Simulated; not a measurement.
# V2Te2, PBE +U: a self-consistent calculation at fixed positions

Program: an electronic-structure code (development build), plane waves with its own PAW datasets. The cell is a known structure type with other elements put in, at an estimated volume. It was generated, and needn't be a real material.

## Input

Lengths are in Å, energies in eV and positions fractional. Keys for the starting density, mixing and convergence are left out.

```yaml
crystal:
  lattice:
    - [5.96477558, 2.98238779, 2.98238779]
    - [2.98238779, 5.96477558, 2.98238779]
    - [2.98238779, 2.98238779, 5.96477558]
  atoms:
    - { symbol: V, position: [0.0, 0.0, 0.0], spin: 3.0 }
    - { symbol: V, position: [0.5, 0.5, 0.5], spin: -3.0 }
    - { symbol: Te, position: [0.25, 0.25, 0.25] }
    - { symbol: Te, position: [0.75, 0.75, 0.75] }
kpoints:
  mp_grid: { grid: [5, 5, 5], shift: [0.0, 0.0, 0.0] }
magnetization:
  spin_polarized: true
scf:
  occupations: { method: fermi_dirac }
hamiltonian:
  pseudopotentials: { kind: paw }
  xc: pbe
  hubbard:
    projectors: all-electron-ortho-atomic
    sites: [{ species: V, l: d, u_eff: 5.76 }]
basis:
  ecutwfc: 420
```

## Result

- Free energy: -19780.8348 eV per cell, -4945.2087 eV per atom (its zero depends on the PAW datasets)
- Energy extrapolated to zero smearing: -19780.8348 eV per cell
- Valence electrons: 58
- k-points at the start of the run: 19
- Spin: collinear
- Total spin moment of the cell: about 0.0 μB

Electrons near each atom are the smooth valence density's integral over a sphere (radii in Å: V 1.40, Te 1.40). The spheres may overlap, only waves up to 11 Å⁻¹ are summed, and the values aren't ionic charges. The spin moments are the program's own, from other spheres that don't overlap.

| Atom | Electrons | Spin moment, μB |
|---|---|---|
| V 1 | 11.59 | 2.85 |
| V 2 | 11.59 | -2.85 |
| Te 3 | 14.25 | 0.00 |
| Te 4 | 14.25 | 0.00 |

Long-wave Fourier components of the smooth valence density, as the integral over the cell of the density times exp(-iG·r), in electrons:

| h k l | d, Å | Re | Im |
|---|---|---|---|
| 0 1 1 | 3.444 | -3.03 | 0.00 |
| 1 0 1 | 3.444 | -3.03 | 0.00 |
| 1 1 0 | 3.444 | -3.03 | 0.00 |
| 2 2 2 | 3.444 | -3.01 | 0.00 |
| 1 1 2 | 2.982 | 35.1 | 0.00 |
| 1 2 1 | 2.982 | 35.1 | 0.00 |
| 2 1 1 | 2.982 | 35.1 | 0.00 |
| 1 0 -1 | 2.109 | 25.1 | 0.00 |
| 1 -1 0 | 2.109 | 25.1 | 0.00 |
| 2 3 3 | 2.109 | 25.1 | 0.00 |
| 0 1 -1 | 2.109 | 25.1 | 0.00 |
| 3 2 3 | 2.109 | 25.1 | 0.00 |
| 3 3 2 | 2.109 | 25.1 | 0.00 |
| 0 2 2 | 1.722 | 19.2 | 0.00 |

This state isn't known to be the ground state.
